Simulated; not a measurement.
# Te4Ho2, PBE: a self-consistent calculation at fixed positions

Program: an electronic-structure code (development build), plane waves with its own PAW datasets. The cell is a known structure type with other elements put in, at an estimated volume. It was generated, and needn't be a real material.

## Input

Lengths are in Å, energies in eV and positions fractional. Keys for the starting density, mixing and convergence are left out.

```yaml
crystal:
  lattice:
    - [0.0, 4.491209, 4.491209]
    - [4.491209, 0.0, 4.491209]
    - [4.491209, 4.491209, 0.0]
  atoms:
    - { symbol: Te, position: [0.625, 0.625, 0.625] }
    - { symbol: Te, position: [0.125, 0.625, 0.625] }
    - { symbol: Te, position: [0.625, 0.625, 0.125] }
    - { symbol: Te, position: [0.625, 0.125, 0.625] }
    - { symbol: Ho, position: [0.0, 0.0, 0.0] }
    - { symbol: Ho, position: [0.25, 0.25, 0.25] }
kpoints:
  mp_grid: { grid: [4, 4, 4], shift: [0.0, 0.0, 0.0] }
magnetization:
  spin_polarized: false
scf:
  occupations: { method: fermi_dirac }
  lower_state_search: "off"
hamiltonian:
  pseudopotentials: { kind: paw }
  xc: pbe
basis:
  ecutwfc: 420
```

## Result

- Free energy: -50555.1258 eV per cell, -8425.8543 eV per atom (its zero depends on the PAW datasets)
- Energy extrapolated to zero smearing: -50554.4008 eV per cell
- Valence electrons: 106
- k-points at the start of the run: 8
- Spin: not polarised

Electrons near each atom are the smooth valence density's integral over a sphere (radii in Å: Te 1.40, Ho 1.40). The spheres may overlap, only waves up to 11 Å⁻¹ are summed, and the values aren't ionic charges.

| Atom | Electrons |
|---|---|
| Te 1 | 14.06 |
| Te 2 | 14.06 |
| Te 3 | 14.06 |
| Te 4 | 14.06 |
| Ho 5 | 18.84 |
| Ho 6 | 18.84 |

Long-wave Fourier components of the smooth valence density, as its integral over the cell times exp(-iG·r), in electrons:

| h k l | d, Å | Re | Im |
|---|---|---|---|
| 0 0 1 | 5.186 | -0.92 | 0.92 |
| 0 1 0 | 5.186 | -0.92 | 0.92 |
| 1 0 0 | 5.186 | -0.92 | 0.92 |
| 1 1 1 | 5.186 | -0.92 | -0.92 |
| 0 1 -1 | 3.176 | 28.1 | 0.00 |
| 1 0 -1 | 3.176 | 28.1 | 0.00 |
| 1 1 2 | 3.176 | 28.1 | 0.00 |
| 1 2 1 | 3.176 | 28.1 | 0.00 |
| 1 -1 0 | 3.176 | 28.1 | 0.00 |
| 2 1 1 | 3.176 | 28.1 | 0.00 |
| 0 1 2 | 2.708 | 24.8 | 24.8 |
| 0 2 1 | 2.708 | 24.8 | 24.8 |
| 1 0 2 | 2.708 | 24.8 | 24.8 |
| 1 1 -1 | 2.708 | 24.8 | -24.8 |

This state isn't known to be the ground state.
